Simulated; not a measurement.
# Ge8Gd4Ir4, r2SCAN: a self-consistent calculation at fixed positions

Program: an electronic-structure code (development build), plane waves with its own PAW datasets. The cell is a known structure type with other elements put in, at an estimated volume. It was generated, and needn't be a real material.

## Input

Lengths are in Å, energies in eV and positions fractional. Keys for the starting density, mixing and convergence are left out.

```yaml
crystal:
  lattice:
    - [0.0, 0.0, 9.1058893]
    - [4.32565767, 0.0, 0.0]
    - [2.16282884, 8.14326038, -4.55294414]
  atoms:
    - { symbol: Ge, position: [0.588, 0.412, 0.176] }
    - { symbol: Ge, position: [0.412, 0.588, 0.824] }
    - { symbol: Gd, position: [0.7171, 0.7829, 0.4342] }
    - { symbol: Gd, position: [0.2829, 0.2171, 0.5658] }
    - { symbol: Ge, position: [0.6412, 0.2064, 0.5872] }
    - { symbol: Ge, position: [0.054, 0.7936, 0.4128] }
    - { symbol: Ge, position: [0.3588, 0.7936, 0.4128] }
    - { symbol: Ge, position: [0.946, 0.2064, 0.5872] }
    - { symbol: Ir, position: [0.3905, 0.3566, 0.2868] }
    - { symbol: Ir, position: [0.1037, 0.6434, 0.7132] }
    - { symbol: Ir, position: [0.6095, 0.6434, 0.7132] }
    - { symbol: Ir, position: [0.8963, 0.3566, 0.2868] }
    - { symbol: Ge, position: [0.0707, 0.4293, 0.1414] }
    - { symbol: Ge, position: [0.9293, 0.5707, 0.8586] }
    - { symbol: Gd, position: [0.268, 0.0, 0.0] }
    - { symbol: Gd, position: [0.732, 0.0, 0.0] }
kpoints:
  mp_grid: { grid: [3, 4, 3], shift: [0.0, 0.0, 0.5] }
magnetization:
  spin_polarized: false
scf:
  occupations: { method: fermi_dirac, width: 0.0284 }
  lower_state_search: standard
hamiltonian:
  pseudopotentials: { kind: paw }
  xc: r2scan
basis:
  ecutwfc: 500
```

## Result

- Free energy: -119583.1023 eV per cell, -7473.9439 eV per atom (its zero depends on the PAW datasets)
- Energy extrapolated to zero smearing: -119583.0795 eV per cell
- Valence electrons: 252
- k-points at the start of the run: 19 (the crystal's symmetry wasn't imposed)
- Spin: not polarised

Electrons near each atom are the smooth valence density's integral over a sphere (radii in Å: Ge 1.40, Gd 1.40, Ir 1.40). The spheres may overlap, only waves up to 11 Å⁻¹ are summed, and the values aren't ionic charges.

| Atom | Electrons |
|---|---|
| Ge 1 | 13.12 |
| Ge 2 | 13.12 |
| Gd 3 | 15.94 |
| Gd 4 | 15.94 |
| Ge 5 | 13.15 |
| Ge 6 | 13.14 |
| Ge 7 | 13.15 |
| Ge 8 | 13.14 |
| Ir 9 | 16.15 |
| Ir 10 | 16.15 |
| Ir 11 | 16.15 |
| Ir 12 | 16.15 |
| Ge 13 | 13.05 |
| Ge 14 | 13.05 |
| Gd 15 | 15.74 |
| Gd 16 | 15.74 |

Long-wave Fourier components of the smooth valence density, as its integral over the cell times exp(-iG·r), in electrons:

| h k l | d, Å | Re | Im |
|---|---|---|---|
| 0 0 1 | 8.143 | -28.3 | 0.00 |
| 1 0 0 | 7.948 | -0.20 | 0.00 |
| 1 0 -1 | 7.948 | -0.19 | 0.00 |
| 2 0 -1 | 4.553 | -21.8 | 0.00 |
| 0 1 1 | 4.181 | -27.7 | 0.00 |
| 0 1 0 | 4.181 | -27.7 | 0.00 |
| 0 0 2 | 4.072 | 0.85 | 0.00 |
| 2 0 0 | 3.974 | -0.53 | 0.00 |
| 2 0 -2 | 3.974 | -0.52 | 0.00 |
| 1 1 0 | 3.907 | -3.82 | 0.00 |
| 1 -1 -1 | 3.907 | -3.82 | 0.00 |
| 1 1 1 | 3.523 | -5.19 | 0.00 |
| 1 -1 0 | 3.523 | -5.18 | 0.00 |
| 1 -1 -2 | 3.523 | -5.19 | 0.00 |

This state isn't known to be the ground state.
